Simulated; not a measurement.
# CsF, RPBE: a self-consistent calculation at fixed positions

Program: an electronic-structure code (development build), plane waves with its own PAW datasets. The cell is a known structure type with other elements put in, then strained and with its atoms displaced. It was generated, and needn't be a real material.

## Input

Lengths are in Å, energies in eV and positions fractional. Keys for the starting density, mixing and convergence are left out.

```yaml
crystal:
  lattice:
    - [0.073119, 2.937905, 3.151067]
    - [2.920015, 0.183395, 3.040791]
    - [2.989376, 2.896991, 0.114034]
  atoms:
    - { symbol: Cs, position: [0.928268, 0.970342, 0.953176] }
    - { symbol: F, position: [0.433413, 0.485294, 0.580233] }
kpoints:
  mp_grid: { grid: [5, 6, 5], shift: [0.0, 0.5, 0.5] }
magnetization:
  spin_polarized: false
scf:
  occupations: { method: cold, width: 0.0183 }
  lower_state_search: "off"
hamiltonian:
  pseudopotentials: { kind: paw }
  xc: rpbe
basis:
  ecutwfc: 420
```

## Result

- Free energy: -6492.6846 eV per cell, -3246.3423 eV per atom (its zero depends on the PAW datasets)
- Energy extrapolated to zero smearing: -6492.6846 eV per cell
- Valence electrons: 16
- k-points at the start of the run: 75
- Spin: not polarised

Electrons near each atom are the smooth valence density's integral over a sphere (radii in Å: Cs 1.40, F 0.96). The spheres may overlap, only waves up to 11 Å⁻¹ are summed, and the values aren't ionic charges.

| Atom | Electrons |
|---|---|
| Cs 1 | 6.79 |
| F 2 | 6.73 |

Long-wave Fourier components of the smooth valence density, as the integral over the cell of the density times exp(-iG·r), in electrons:

| h k l | d, Å | Re | Im |
|---|---|---|---|
| 1 1 1 | 3.520 | -3.61 | 3.14 |
| 1 0 0 | 3.399 | -2.02 | -0.78 |
| 0 0 1 | 3.343 | -1.62 | 3.88 |
| 0 1 0 | 3.233 | -2.36 | 0.11 |
| 1 1 0 | 3.032 | 7.42 | 4.61 |
| 0 1 1 | 2.915 | 7.61 | -0.89 |
| 1 0 1 | 2.817 | 7.35 | 1.33 |
| 2 1 1 | 2.147 | 4.12 | 2.72 |
| 1 0 -1 | 2.103 | 3.38 | 3.50 |
| 1 2 1 | 2.100 | 4.56 | 1.17 |
| 1 1 2 | 2.078 | 3.95 | -1.25 |
| 0 1 -1 | 1.989 | 3.84 | 2.17 |
| 1 -1 0 | 1.978 | 4.27 | 1.41 |
| 2 2 1 | 1.859 | -3.13 | -1.53 |

This state isn't known to be the ground state.
